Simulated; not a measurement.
# As2O8Tb2, PBE: a self-consistent calculation at fixed positions

Program: an electronic-structure code (development build), plane waves with its own PAW datasets. The cell is strained, with displaced atoms. It was generated, and needn't be a real material.

## Input

Lengths are in Å, energies in eV and positions fractional. Keys for the starting density, mixing and convergence are left out.

```yaml
crystal:
  lattice:
    - [-3.351269, 3.382656, 3.23762]
    - [3.33516, -3.345139, 3.177461]
    - [3.404555, 3.398425, -3.195533]
  atoms:
    - { symbol: As, position: [0.493263, 0.494404, 0.991223] }
    - { symbol: As, position: [0.251558, 0.740733, 0.50031] }
    - { symbol: O, position: [0.515706, 0.342703, 0.188533] }
    - { symbol: O, position: [0.080686, 0.402004, 0.317124] }
    - { symbol: O, position: [0.143503, 0.330518, 0.823463] }
    - { symbol: O, position: [0.074539, 0.759138, 0.677603] }
    - { symbol: O, position: [0.233802, 0.908036, 0.314097] }
    - { symbol: O, position: [0.674795, 0.488787, 0.81447] }
    - { symbol: O, position: [0.601745, 0.915874, 0.673876] }
    - { symbol: O, position: [0.664961, 0.851717, 0.184307] }
    - { symbol: Tb, position: [0.001393, 0.993537, 0.989963] }
    - { symbol: Tb, position: [0.745873, 0.234975, 0.499788] }
kpoints:
  mp_grid: { grid: [4, 4, 4], shift: [0.5, 0.5, 0.5] }
magnetization:
  spin_polarized: false
scf:
  occupations: { method: fermi_dirac }
  lower_state_search: "off"
hamiltonian:
  pseudopotentials: { kind: paw }
  xc: pbe
basis:
  ecutwfc: 420
```

## Result

- Free energy: -34133.6616 eV per cell, -2844.4718 eV per atom (its zero depends on the PAW datasets)
- Energy extrapolated to zero smearing: -34132.8025 eV per cell
- Valence electrons: 116
- k-points at the start of the run: 32
- Spin: not polarised

Electrons near each atom are the smooth valence density's integral over a sphere (radii in Å: As 1.40, O 0.95, Tb 1.40). The spheres may overlap, only waves up to 11 Å⁻¹ are summed, and the values aren't ionic charges.

| Atom | Electrons |
|---|---|
| As 1 | 17.39 |
| As 2 | 17.78 |
| O 3 | 5.88 |
| O 4 | 5.96 |
| O 5 | 5.89 |
| O 6 | 5.88 |
| O 7 | 5.88 |
| O 8 | 5.85 |
| O 9 | 5.89 |
| O 10 | 5.87 |
| Tb 11 | 16.99 |
| Tb 12 | 17.03 |

Long-wave Fourier components of the smooth valence density, as its integral over the cell times exp(-iG·r), in electrons:

| h k l | d, Å | Re | Im |
|---|---|---|---|
| 0 0 1 | 4.818 | -0.52 | 1.16 |
| 1 -1 0 | 4.742 | -0.26 | 1.47 |
| 1 0 0 | 4.688 | 0.86 | 0.71 |
| 1 0 -1 | 4.659 | 2.25 | -2.79 |
| 0 1 0 | 4.634 | 0.84 | 0.10 |
| 0 1 -1 | 4.632 | -0.20 | 0.15 |
| 1 -1 1 | 3.390 | 53.0 | -0.40 |
| 1 -1 -1 | 3.369 | 52.1 | -3.40 |
| 1 1 -1 | 3.207 | -0.17 | -1.97 |
| 1 0 1 | 2.762 | -4.93 | 5.03 |
| 0 1 1 | 2.745 | -5.56 | -5.20 |
| 1 0 -2 | 2.744 | -5.79 | -6.77 |
| 0 1 -2 | 2.744 | -4.79 | 5.24 |
| 2 -1 0 | 2.738 | -5.15 | 4.06 |

This state isn't known to be the ground state.
